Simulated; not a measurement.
# P6Li2I2, CAM-B3LYP: a self-consistent calculation at fixed positions

Program: an electronic-structure code (development build), plane waves with its own PAW datasets. The cell is a known structure type with other elements put in, then strained and with its atoms displaced. It was generated, and needn't be a real material.

## Input

Lengths are in Å, energies in eV and positions fractional. Keys for the starting density, mixing and convergence are left out.

```yaml
crystal:
  lattice:
    - [6.145452, 0.033443, 0.048036]
    - [-3.043764, 5.378049, 0.026637]
    - [0.045335, 0.055203, 5.876749]
  atoms:
    - { symbol: P, position: [0.332157, 0.093663, 0.913449] }
    - { symbol: P, position: [0.25102, 0.343436, 0.414316] }
    - { symbol: P, position: [0.908056, 0.250486, 0.913573] }
    - { symbol: P, position: [0.667709, 0.909127, 0.414693] }
    - { symbol: P, position: [0.747117, 0.64853, 0.914333] }
    - { symbol: P, position: [0.084052, 0.739972, 0.417977] }
    - { symbol: Li, position: [0.005896, 0.00393, 0.658939] }
    - { symbol: Li, position: [0.005751, 0.997359, 0.155058] }
    - { symbol: I, position: [0.341429, 0.666357, 0.258824] }
    - { symbol: I, position: [0.659802, 0.332027, 0.75403] }
kpoints:
  mp_grid: { grid: [2, 2, 2], shift: [0, 0, 0] }
magnetization:
  spin_polarized: false
scf:
  occupations: { method: cold, width: 0.0824 }
hamiltonian:
  pseudopotentials: { kind: paw }
  xc: cam_b3lyp
total_charge: -1
basis:
  ecutwfc: 420
```

## Result

The hybrid ran on the mesh above. Its free energy and density were then corrected to a 4×4×3 mesh, by adding the change that a BLYP run showed between the two meshes.

- Free energy: -20008.9250 eV per cell, -2000.8925 eV per atom (its zero depends on the PAW datasets)
- Valence electrons: 71
- k-points at the start of the run: 8
- Spin: not polarised

Electrons near each atom are the smooth valence density's integral over a sphere (radii in Å: P 1.39, Li 1.40, I 1.40). The spheres may overlap, only waves up to 11 Å⁻¹ are summed, and the values aren't ionic charges.

| Atom | Electrons |
|---|---|
| P 1 | 5.06 |
| P 2 | 5.11 |
| P 3 | 4.96 |
| P 4 | 4.96 |
| P 5 | 5.08 |
| P 6 | 4.97 |
| Li 7 | 3.42 |
| Li 8 | 3.41 |
| I 9 | 16.19 |
| I 10 | 16.22 |

Long-wave Fourier components of the smooth valence density, as its integral over the cell times exp(-iG·r), in electrons:

| h k l | d, Å | Re | Im |
|---|---|---|---|
| 0 0 1 | 5.875 | -0.45 | 0.17 |
| 0 1 0 | 5.394 | -7.29 | -0.26 |
| 1 0 0 | 5.364 | -7.59 | 0.02 |
| 1 -1 0 | 5.315 | -5.52 | -0.16 |
| 0 1 1 | 4.011 | 23.5 | -4.26 |
| 1 0 1 | 4.007 | -22.2 | 4.13 |
| 1 -1 1 | 3.950 | 23.7 | -4.60 |
| 0 1 -1 | 3.937 | -22.7 | -4.48 |
| 1 -1 -1 | 3.934 | -23.1 | -4.19 |
| 1 0 -1 | 3.917 | 22.1 | 3.85 |
| 1 1 0 | 3.118 | 19.6 | -0.10 |
| 1 -2 0 | 3.089 | 19.7 | -0.07 |
| 2 -1 0 | 3.072 | 19.2 | -0.66 |
| 0 0 2 | 2.938 | -16.3 | 7.34 |

This state isn't known to be the ground state.
